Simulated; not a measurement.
# Co2CrGa, PBE: a self-consistent calculation at fixed positions

Program: an electronic-structure code (development build), plane waves with its own PAW datasets. The cell matches entry 1524165 of the Crystallography Open Database, at 0.983 times its volume per atom.

## Input

Lengths are in Å, energies in eV and positions fractional. Keys for the starting density, mixing and convergence are left out.

```yaml
crystal:
  lattice:
    - [0.0, 2.886346, 2.886346]
    - [2.886346, 0.0, 2.886346]
    - [2.886346, 2.886346, 0.0]
  atoms:
    - { symbol: Co, position: [0.25, 0.25, 0.25] }
    - { symbol: Co, position: [0.75, 0.75, 0.75] }
    - { symbol: Cr, position: [0.0, 0.0, 0.0] }
    - { symbol: Ga, position: [0.5, 0.5, 0.5] }
kpoints:
  mp_grid: { grid: [5, 5, 5], shift: [0.0, 0.0, 0.0] }
magnetization:
  spin_polarized: false
scf:
  occupations: { method: fermi_dirac, width: 0.0544 }
  lower_state_search: "off"
hamiltonian:
  pseudopotentials: { kind: paw }
  xc: pbe
basis:
  ecutwfc: 420
```

## Result

- Free energy: -17412.9100 eV per cell, -4353.2275 eV per atom (its zero depends on the PAW datasets)
- Energy extrapolated to zero smearing: -17412.8529 eV per cell
- Valence electrons: 61
- k-points at the start of the run: 10
- Spin: not polarised

Electrons near each atom are the smooth valence density's integral over a sphere (radii in Å: Co 1.39, Cr 1.40, Ga 1.40). The spheres may overlap, only waves up to 11 Å⁻¹ are summed, and the values aren't ionic charges.

| Atom | Electrons |
|---|---|
| Co 1 | 16.85 |
| Co 2 | 16.85 |
| Cr 3 | 13.47 |
| Ga 4 | 12.42 |

Long-wave Fourier components of the smooth valence density, as its integral over the cell times exp(-iG·r), in electrons:

| h k l | d, Å | Re | Im |
|---|---|---|---|
| 0 0 1 | 3.333 | 0.41 | 0.00 |
| 0 1 0 | 3.333 | 0.41 | 0.00 |
| 1 0 0 | 3.333 | 0.41 | 0.00 |
| 1 1 1 | 3.333 | 0.41 | 0.00 |
| 0 1 1 | 2.886 | -6.73 | 0.00 |
| 1 0 1 | 2.886 | -6.73 | 0.00 |
| 1 1 0 | 2.886 | -6.73 | 0.00 |
| 0 1 -1 | 2.041 | 33.1 | 0.00 |
| 1 0 -1 | 2.041 | 33.1 | 0.00 |
| 1 1 2 | 2.041 | 33.1 | 0.00 |
| 1 2 1 | 2.041 | 33.1 | 0.00 |
| 1 -1 0 | 2.041 | 33.1 | 0.00 |
| 2 1 1 | 2.041 | 33.1 | 0.00 |
| 0 1 2 | 1.740 | -0.64 | 0.00 |

This state isn't known to be the ground state.
